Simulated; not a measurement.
# Cu2O4Cs4, r2SCAN +U: a self-consistent calculation at fixed positions

Program: an electronic-structure code (development build), plane waves with its own PAW datasets. The cell matches entry 1536867 of the Crystallography Open Database, at 1.010 times its volume per atom.

## Input

Lengths are in Å, energies in eV and positions fractional. Keys for the starting density, mixing and convergence are left out.

```yaml
crystal:
  lattice:
    - [0.0, 0.0, 14.60826808]
    - [-3.99045828, 3.99045828, 0.0]
    - [1.99522914, 1.99522914, -7.30413404]
  atoms:
    - { symbol: Cu, position: [0.0, 0.0, 0.0], spin: 1.0 }
    - { symbol: Cu, position: [0.5, 0.5, 0.0], spin: -1.0 }
    - { symbol: O, position: [0.25, 0.75, 0.5] }
    - { symbol: O, position: [0.75, 0.25, 0.5] }
    - { symbol: O, position: [0.25, 0.25, 0.5] }
    - { symbol: O, position: [0.75, 0.75, 0.5] }
    - { symbol: Cs, position: [0.0, 0.25, 0.5] }
    - { symbol: Cs, position: [0.5, 0.75, 0.5] }
    - { symbol: Cs, position: [0.0, 0.75, 0.5] }
    - { symbol: Cs, position: [0.5, 0.25, 0.5] }
kpoints:
  mp_grid: { grid: [4, 3, 6], shift: [0.5, 0.5, 0.5] }
magnetization:
  spin_polarized: true
scf:
  occupations: { method: fermi_dirac }
hamiltonian:
  pseudopotentials: { kind: paw }
  xc: r2scan
  hubbard:
    projectors: all-electron-ortho-atomic
    sites: [{ species: Cu, l: d, u_eff: 6.29 }]
basis:
  ecutwfc: 500
```

## Result

- Free energy: -38258.8429 eV per cell, -3825.8843 eV per atom (its zero depends on the PAW datasets)
- Energy extrapolated to zero smearing: -38258.7637 eV per cell
- Valence electrons: 98
- k-points at the start of the run: 24
- Spin: collinear
- Total spin moment of the cell: about 2.1 μB

Electrons near each atom are the smooth valence density's integral over a sphere (radii in Å: Cu 1.40, O 0.95, Cs 1.40). The spheres may overlap, only waves up to 11 Å⁻¹ are summed, and the values aren't ionic charges. The spin moments are the program's own, from other spheres that don't overlap.

| Atom | Electrons | Spin moment, μB |
|---|---|---|
| Cu 1 | 18.65 | 0.65 |
| Cu 2 | 18.62 | -0.68 |
| O 3 | 5.46 | 0.52 |
| O 4 | 5.46 | 0.52 |
| O 5 | 5.46 | 0.52 |
| O 6 | 5.46 | 0.52 |
| Cs 7 | 7.03 | 0.00 |
| Cs 8 | 7.03 | 0.00 |
| Cs 9 | 7.03 | 0.00 |
| Cs 10 | 7.03 | 0.00 |

Long-wave Fourier components of the smooth valence density, as its integral over the cell times exp(-iG·r), in electrons:

| h k l | d, Å | Re | Im |
|---|---|---|---|
| 2 0 -1 | 7.304 | 30.5 | 0.00 |
| 2 1 -1 | 4.466 | 0.02 | 0.00 |
| 2 -1 -1 | 4.466 | 0.02 | 0.00 |
| 1 1 0 | 3.849 | 31.4 | 0.00 |
| 1 1 -1 | 3.849 | 31.4 | 0.00 |
| 1 -1 0 | 3.849 | 31.4 | 0.00 |
| 1 -1 -1 | 3.849 | 31.4 | 0.00 |
| 3 0 -2 | 3.687 | 0.02 | 0.00 |
| 3 0 -1 | 3.687 | 0.02 | 0.00 |
| 4 0 -2 | 3.652 | 68.1 | 0.00 |
| 3 1 -2 | 3.087 | 29.1 | 0.00 |
| 3 1 -1 | 3.087 | 29.1 | 0.00 |
| 3 -1 -2 | 3.087 | 29.1 | 0.00 |
| 3 -1 -1 | 3.087 | 29.1 | 0.00 |

This state isn't known to be the ground state.
